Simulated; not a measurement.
# K4H4Ga4, a composed functional: a self-consistent calculation at fixed positions

Program: an electronic-structure code (development build), plane waves with its own PAW datasets. The cell is a known structure type with other elements put in, at an estimated volume. It was generated, and needn't be a real material.

## Input

Lengths are in Å, energies in eV and positions fractional. Keys for the starting density, mixing and convergence are left out.

```yaml
crystal:
  lattice:
    - [6.210736, 0.0, 0.0]
    - [0.0, 4.147505, 0.0]
    - [-2.826679, 0.0, 7.616984]
  atoms:
    - { symbol: K, position: [0.764, 0.257, 0.059] }
    - { symbol: K, position: [0.736, 0.757, 0.441] }
    - { symbol: K, position: [0.236, 0.743, 0.941] }
    - { symbol: K, position: [0.264, 0.243, 0.559] }
    - { symbol: H, position: [0.306, 0.139, 0.237] }
    - { symbol: H, position: [0.194, 0.639, 0.263] }
    - { symbol: H, position: [0.694, 0.861, 0.763] }
    - { symbol: H, position: [0.806, 0.361, 0.737] }
    - { symbol: Ga, position: [0.445, 0.264, 0.211] }
    - { symbol: Ga, position: [0.055, 0.764, 0.289] }
    - { symbol: Ga, position: [0.555, 0.736, 0.789] }
    - { symbol: Ga, position: [0.945, 0.236, 0.711] }
kpoints:
  mp_grid: { grid: [3, 4, 3], shift: [0.0, 0.5, 0.0] }
magnetization:
  spin_polarized: false
scf:
  occupations: { method: fermi_dirac, width: 0.0112 }
  lower_state_search: "off"
hamiltonian:
  pseudopotentials: { kind: paw }
  xc: { exchange: r2scan, correlation: pbesol }
basis:
  ecutwfc: 500
```

## Result

- Free energy: -21405.9940 eV per cell, -1783.8328 eV per atom (its zero depends on the PAW datasets)
- Energy extrapolated to zero smearing: -21405.9923 eV per cell
- Valence electrons: 92
- k-points at the start of the run: 10
- Spin: not polarised

Electrons near each atom are the smooth valence density's integral over a sphere (radii in Å: K 1.40, H 0.66, Ga 1.40). The spheres may overlap, only waves up to 11 Å⁻¹ are summed, and the values aren't ionic charges.

| Atom | Electrons |
|---|---|
| K 1 | 8.03 |
| K 2 | 8.03 |
| K 3 | 8.03 |
| K 4 | 8.03 |
| H 5 | 1.14 |
| H 6 | 1.14 |
| H 7 | 1.14 |
| H 8 | 1.14 |
| Ga 9 | 12.64 |
| Ga 10 | 12.64 |
| Ga 11 | 12.64 |
| Ga 12 | 12.64 |

Long-wave Fourier components of the smooth valence density, as its integral over the cell times exp(-iG·r), in electrons:

| h k l | d, Å | Re | Im |
|---|---|---|---|
| 1 0 -1 | 5.676 | -0.51 | 0.00 |
| 1 0 1 | 4.003 | -15.2 | 0.00 |
| 0 0 2 | 3.808 | -21.3 | 0.00 |
| 0 1 1 | 3.643 | -1.78 | 0.00 |
| 0 1 -1 | 3.643 | -1.78 | 0.00 |
| 1 1 0 | 3.378 | 2.82 | 0.00 |
| 1 -1 0 | 3.378 | 2.82 | 0.00 |
| 1 1 -1 | 3.349 | -18.3 | 0.00 |
| 1 -1 -1 | 3.349 | 18.3 | 0.00 |
| 2 0 0 | 2.911 | 5.86 | 0.00 |
| 1 1 1 | 2.880 | 47.4 | 0.00 |
| 1 -1 1 | 2.880 | -47.4 | 0.00 |
| 2 0 -2 | 2.838 | -48.7 | 0.00 |
| 1 1 -2 | 2.826 | -1.76 | 0.00 |

This state isn't known to be the ground state.
